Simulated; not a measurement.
# Cr4O6, r2SCAN +U: a self-consistent calculation at fixed positions

Program: an electronic-structure code (development build), plane waves with its own PAW datasets. The cell is strained, with displaced atoms. It was generated, and needn't be a real material.

## Input

Lengths are in Å, energies in eV and positions fractional. Keys for the starting density, mixing and convergence are left out.

```yaml
crystal:
  lattice:
    - [5.35886563, 0.02227885, -0.0016729]
    - [3.09196486, 4.37966936, 0.01376879]
    - [3.07909116, 1.6182486, 4.21986329]
  atoms:
    - { symbol: Cr, position: [0.07583683, 0.11534004, 0.11253388], spin: 3.0 }
    - { symbol: Cr, position: [0.38237531, 0.39786326, 0.42364601], spin: 3.0 }
    - { symbol: Cr, position: [0.88071054, 0.89852994, 0.90674851], spin: 3.0 }
    - { symbol: Cr, position: [0.57800823, 0.60180763, 0.61351549], spin: 3.0 }
    - { symbol: O, position: [0.69174385, 0.79874777, 0.28429992], spin: 0.0 }
    - { symbol: O, position: [0.2456568, 0.69325819, 0.80275715], spin: 0.0 }
    - { symbol: O, position: [0.81075863, 0.24936947, 0.70293788], spin: 0.0 }
    - { symbol: O, position: [0.28594583, 0.19524857, 0.77804162], spin: 0.0 }
    - { symbol: O, position: [0.76765942, 0.28815604, 0.17880694], spin: 0.0 }
    - { symbol: O, position: [0.1703572, 0.72172175, 0.33205432], spin: 0.0 }
kpoints:
  mp_grid: { grid: [5, 5, 4], shift: [0.5, 0.5, 0.0] }
magnetization:
  spin_polarized: true
scf:
  occupations: { method: fermi_dirac }
hamiltonian:
  pseudopotentials: { kind: paw }
  xc: r2scan
  hubbard:
    projectors: all-electron-ortho-atomic
    sites: [{ species: Cr, l: d, u_eff: 4.75 }]
basis:
  ecutwfc: 500
```

## Result

- Free energy: -16898.5941 eV per cell, -1689.8594 eV per atom (its zero depends on the PAW datasets)
- Energy extrapolated to zero smearing: -16898.5715 eV per cell
- Valence electrons: 92
- k-points at the start of the run: 51
- Spin: collinear
- Total spin moment of the cell: about 6.0 μB

Electrons near each atom are the smooth valence density's integral over a sphere (radii in Å: Cr 1.40, O 0.95). The spheres may overlap, only waves up to 11 Å⁻¹ are summed, and the values aren't ionic charges. The spin moments are the program's own, from other spheres that don't overlap.

| Atom | Electrons | Spin moment, μB |
|---|---|---|
| Cr 1 | 19.08 | -0.32 |
| Cr 2 | 17.92 | 1.45 |
| Cr 3 | 17.54 | 1.75 |
| Cr 4 | 19.14 | 0.67 |
| O 5 | 6.42 | -0.06 |
| O 6 | 6.65 | -0.09 |
| O 7 | 6.48 | -0.07 |
| O 8 | 6.49 | -0.01 |
| O 9 | 6.94 | -0.01 |
| O 10 | 6.55 | -0.02 |

Long-wave Fourier components of the smooth valence density, as its integral over the cell times exp(-iG·r), in electrons:

| h k l | d, Å | Re | Im |
|---|---|---|---|
| 1 1 1 | 4.559 | 0.11 | -0.18 |
| 0 0 1 | 4.215 | -0.97 | 1.78 |
| 1 0 0 | 4.090 | 2.14 | 0.12 |
| 0 1 0 | 4.076 | -1.20 | -1.00 |
| 1 1 0 | 3.672 | 20.0 | 1.76 |
| 0 1 1 | 3.659 | 20.7 | -4.38 |
| 1 0 1 | 3.639 | 22.7 | -0.17 |
| 1 1 2 | 2.725 | -35.8 | -0.99 |
| 1 2 1 | 2.662 | -36.1 | 0.86 |
| 2 1 1 | 2.662 | -34.1 | -4.23 |
| 1 0 -1 | 2.527 | 23.6 | 6.98 |
| 0 1 -1 | 2.514 | 25.1 | -0.83 |
| 1 -1 0 | 2.456 | 23.9 | 6.33 |
| 1 2 2 | 2.320 | 0.50 | -1.57 |

A later search on this cell and these settings reached a state 79 meV per atom lower, so the state above isn't the ground state.
